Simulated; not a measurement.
# Cu8Ho6Sn, a composed functional: a self-consistent calculation at fixed positions

Program: an electronic-structure code (development build), plane waves with its own PAW datasets. The system is an isolated atom, molecule or cluster in a periodic box.

## Input

Lengths are in Å, energies in eV and positions fractional. Keys for the starting density, mixing and convergence are left out.

```yaml
crystal:
  lattice:
    - [17.260915, 0.0, 0.0]
    - [0.0, 17.260915, 0.0]
    - [0.0, 0.0, 17.260915]
  atoms:
    - { symbol: Cu, position: [0.407459482, 0.407459482, 0.407459482] }
    - { symbol: Cu, position: [0.592540518, 0.592540518, 0.407459482] }
    - { symbol: Ho, position: [0.5, 0.5, 0.314918963] }
    - { symbol: Cu, position: [0.592540518, 0.407459482, 0.592540518] }
    - { symbol: Ho, position: [0.5, 0.314918963, 0.5] }
    - { symbol: Cu, position: [0.592540518, 0.407459482, 0.407459482] }
    - { symbol: Ho, position: [0.685081037, 0.5, 0.5] }
    - { symbol: Cu, position: [0.407459482, 0.592540518, 0.592540518] }
    - { symbol: Ho, position: [0.314918963, 0.5, 0.5] }
    - { symbol: Cu, position: [0.407459482, 0.592540518, 0.407459482] }
    - { symbol: Ho, position: [0.5, 0.685081037, 0.5] }
    - { symbol: Cu, position: [0.407459482, 0.407459482, 0.592540518] }
    - { symbol: Ho, position: [0.5, 0.5, 0.685081037] }
    - { symbol: Cu, position: [0.592540518, 0.592540518, 0.592540518] }
    - { symbol: Sn, position: [0.5, 0.5, 0.5] }
kpoints:
  mp_grid: { grid: [1, 1, 1], shift: [0.0, 0.0, 0.0] }
magnetization:
  spin_polarized: false
scf:
  occupations: { method: gaussian, width: 0.0789 }
  lower_state_search: "off"
hamiltonian:
  pseudopotentials: { kind: paw }
  xc: { exchange: rpw86, correlation: lyp }
basis:
  ecutwfc: 420
```

## Result

- Free energy: -127538.3136 eV per cell, -8502.5542 eV per atom (its zero depends on the PAW datasets)
- Energy extrapolated to zero smearing: -127537.9779 eV per cell
- Valence electrons: 292
- k-points at the start of the run: 1
- Spin: not polarised

Electrons near each atom are the smooth valence density's integral over a sphere (radii in Å: Cu 1.40, Ho 1.40, Sn 1.40). The spheres may overlap, only waves up to 11 Å⁻¹ are summed, and the values aren't ionic charges.

| Atom | Electrons |
|---|---|
| Cu 1 | 18.42 |
| Cu 2 | 18.42 |
| Ho 3 | 18.96 |
| Cu 4 | 18.42 |
| Ho 5 | 18.96 |
| Cu 6 | 18.42 |
| Ho 7 | 18.96 |
| Cu 8 | 18.42 |
| Ho 9 | 18.96 |
| Cu 10 | 18.42 |
| Ho 11 | 18.96 |
| Cu 12 | 18.42 |
| Ho 13 | 18.96 |
| Cu 14 | 18.42 |
| Sn 15 | 12.44 |

Long-wave Fourier components of the smooth valence density, as its integral over the cell times exp(-iG·r), in electrons:

| h k l | d, Å | Re | Im |
|---|---|---|---|
| 0 0 1 | 17.261 | -238 | 0.00 |
| 0 1 0 | 17.261 | -238 | 0.00 |
| 1 0 0 | 17.261 | -238 | 0.00 |
| 0 1 1 | 12.205 | 190 | 0.00 |
| 0 1 -1 | 12.205 | 190 | 0.00 |
| 1 0 1 | 12.205 | 190 | 0.00 |
| 1 0 -1 | 12.205 | 190 | 0.00 |
| 1 1 0 | 12.205 | 190 | 0.00 |
| 1 -1 0 | 12.205 | 190 | 0.00 |
| 1 1 1 | 9.966 | -147 | 0.00 |
| 1 1 -1 | 9.966 | -147 | 0.00 |
| 1 -1 1 | 9.966 | -147 | 0.00 |
| 1 -1 -1 | 9.966 | -147 | 0.00 |
| 0 0 2 | 8.630 | 122 | 0.00 |

A later search on this cell and these settings reached a state 25 meV per atom lower, so the state above isn't the ground state.
